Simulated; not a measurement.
# PdPtF6, r2SCAN with spin-orbit coupling: a self-consistent calculation at fixed positions

Program: an electronic-structure code (development build), plane waves with its own PAW datasets. The cell is strained, with displaced atoms. It was generated, and needn't be a real material.

## Input

Lengths are in Å, energies in eV and positions fractional. Keys for the starting density, mixing and convergence are left out.

```yaml
crystal:
  lattice:
    - [4.934339, 0.004253, -0.003628]
    - [-2.463486, 4.239552, 0.034763]
    - [-0.005892, -2.791745, 4.60236]
  atoms:
    - { symbol: Pd, position: [0.984236, 0.008449, 0.025335], spin: 1, spin_axis: [-0.00109, -0.51863, 0.855] }
    - { symbol: Pt, position: [0.499406, 0.964199, 0.505432] }
    - { symbol: F, position: [0.245416, 0.140755, 0.722108] }
    - { symbol: F, position: [0.554683, 0.822544, 0.691558] }
    - { symbol: F, position: [0.862966, 0.47181, 0.716103] }
    - { symbol: F, position: [0.73, 0.850684, 0.286306] }
    - { symbol: F, position: [0.409718, 0.152889, 0.249808] }
    - { symbol: F, position: [0.110256, 0.555089, 0.275214] }
kpoints:
  mp_grid: { grid: [5, 5, 4], shift: [0.0, 0.0, 0.0] }
magnetization:
  noncollinear: true
  spin_orbit: true
scf:
  occupations: { method: fermi_dirac }
hamiltonian:
  pseudopotentials: { kind: paw_fr }
  xc: r2scan
basis:
  ecutwfc: 500
```

## Result

- Free energy: -24338.0056 eV per cell, -3042.2507 eV per atom (its zero depends on the PAW datasets)
- Energy extrapolated to zero smearing: -24338.0046 eV per cell
- Valence electrons: 78
- k-points at the start of the run: 100
- Spin: spinor wavefunctions
- Total spin moment of the cell: about (0.0, -1.0, 1.7) μB

Electrons near each atom are the smooth valence density's integral over a sphere (radii in Å: Pd 1.40, Pt 1.40, F 0.96). The spheres may overlap, only waves up to 11 Å⁻¹ are summed, and the values aren't ionic charges. The spin moments are the program's own, under a smooth weight round each atom that overlaps its neighbours', so an atom can show some of a neighbour's spin and they needn't add up to the total.

| Atom | Electrons | Spin moment (x, y, z), μB |
|---|---|---|
| Pd 1 | 17.07 | 0.00, -0.69, 1.14 |
| Pt 2 | 19.56 | -0.01, -0.05, 0.09 |
| F 3 | 6.74 | 0.00, -0.05, 0.09 |
| F 4 | 7.29 | -0.01, -0.05, 0.08 |
| F 5 | 6.77 | 0.00, -0.06, 0.09 |
| F 6 | 6.93 | -0.01, -0.06, 0.11 |
| F 7 | 6.74 | 0.00, -0.08, 0.14 |
| F 8 | 6.86 | 0.00, -0.06, 0.11 |

Long-wave Fourier components of the smooth valence density, as the integral over the cell of the density times exp(-iG·r), in electrons:

| h k l | d, Å | Re | Im |
|---|---|---|---|
| 0 0 1 | 4.624 | -6.70 | -2.26 |
| 1 0 0 | 4.087 | -2.18 | 0.71 |
| 1 -1 0 | 4.085 | -1.27 | 3.43 |
| 0 1 -1 | 4.038 | -1.62 | -3.25 |
| 0 1 0 | 3.644 | 26.7 | 3.55 |
| 1 0 -1 | 3.625 | 26.9 | 2.36 |
| 1 -1 1 | 3.616 | 26.7 | -3.96 |
| 1 -1 -1 | 2.702 | 18.2 | -1.12 |
| 1 0 1 | 2.700 | 19.2 | -2.15 |
| 0 1 -2 | 2.664 | 18.9 | 6.17 |
| 2 -1 0 | 2.467 | 5.25 | -1.45 |
| 1 1 -1 | 2.455 | 3.09 | 3.93 |
| 1 -2 1 | 2.451 | 2.82 | -5.58 |
| 0 1 1 | 2.338 | 2.64 | -5.98 |

This state isn't known to be the ground state.
